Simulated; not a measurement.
# CaSb2O6, a composed functional: a self-consistent calculation at fixed positions

Program: an electronic-structure code (development build), plane waves with its own PAW datasets. The cell is a slab in vacuum. It was generated, and needn't be a real material.

## Input

Lengths are in Å, energies in eV and positions fractional. Keys for the starting density, mixing and convergence are left out.

```yaml
crystal:
  lattice:
    - [5.294146, 0.0, 0.0]
    - [0.067433, 5.153599, 0.0]
    - [0.0, 0.0, 20.31776289]
  atoms:
    - { symbol: Ca, position: [0.885526, 0.032475, 0.4293051] }
    - { symbol: Sb, position: [0.416549, 0.524655, 0.49870508] }
    - { symbol: Sb, position: [0.923166, 0.489336, 0.58164686] }
    - { symbol: O, position: [0.681364, 0.277865, 0.52504812] }
    - { symbol: O, position: [0.339265, 0.298849, 0.42323551] }
    - { symbol: O, position: [0.246009, 0.263201, 0.56372924] }
    - { symbol: O, position: [0.512513, 0.705441, 0.41835315] }
    - { symbol: O, position: [0.58024, 0.683655, 0.57775073] }
    - { symbol: O, position: [0.173568, 0.704328, 0.5117596] }
kpoints:
  mp_grid: { grid: [4, 4, 1], shift: [0.0, 0.5, 0.0] }
magnetization:
  spin_polarized: false
scf:
  occupations: { method: cold, width: 0.1732 }
  lower_state_search: "off"
hamiltonian:
  pseudopotentials: { kind: paw }
  xc: { exchange: r2scan, correlation: pbe }
efield:
  axis: 3
  dipole_correction: true
  amplitude: 0.268
basis:
  ecutwfc: 500
```

## Result

- Free energy: -18222.0100 eV per cell, -2024.6678 eV per atom (its zero depends on the PAW datasets)
- Energy extrapolated to zero smearing: -18222.0020 eV per cell
- Valence electrons: 76
- k-points at the start of the run: 8
- Spin: not polarised

Electrons near each atom are the smooth valence density's integral over a sphere (radii in Å: Ca 1.40, Sb 1.40, O 0.95). The spheres may overlap, only waves up to 11 Å⁻¹ are summed, and the values aren't ionic charges.

| Atom | Electrons |
|---|---|
| Ca 1 | 8.15 |
| Sb 2 | 15.00 |
| Sb 3 | 13.08 |
| O 4 | 5.77 |
| O 5 | 5.56 |
| O 6 | 5.60 |
| O 7 | 5.59 |
| O 8 | 5.67 |
| O 9 | 6.07 |

Long-wave Fourier components of the smooth valence density, as its integral over the cell times exp(-iG·r), in electrons:

| h k l | d, Å | Re | Im |
|---|---|---|---|
| 0 0 1 | 20.318 | -69.6 | 3.71 |
| 0 0 2 | 10.159 | 52.5 | -6.53 |
| 0 0 3 | 6.773 | -29.8 | 7.95 |
| 1 0 0 | 5.294 | -7.47 | -2.69 |
| 0 1 0 | 5.154 | -24.6 | -1.02 |
| 1 0 1 | 5.123 | 5.42 | 7.82 |
| 1 0 -1 | 5.123 | 9.73 | -1.33 |
| 0 0 4 | 5.079 | 7.71 | -8.03 |
| 0 1 1 | 4.995 | 22.9 | -7.63 |
| 0 1 -1 | 4.995 | 22.6 | 9.57 |
| 1 0 2 | 4.695 | -4.33 | -12.2 |
| 1 0 -2 | 4.695 | -11.3 | 2.83 |
| 0 1 2 | 4.596 | -18.5 | 14.0 |
| 0 1 -2 | 4.596 | -17.6 | -15.6 |

This state isn't known to be the ground state.
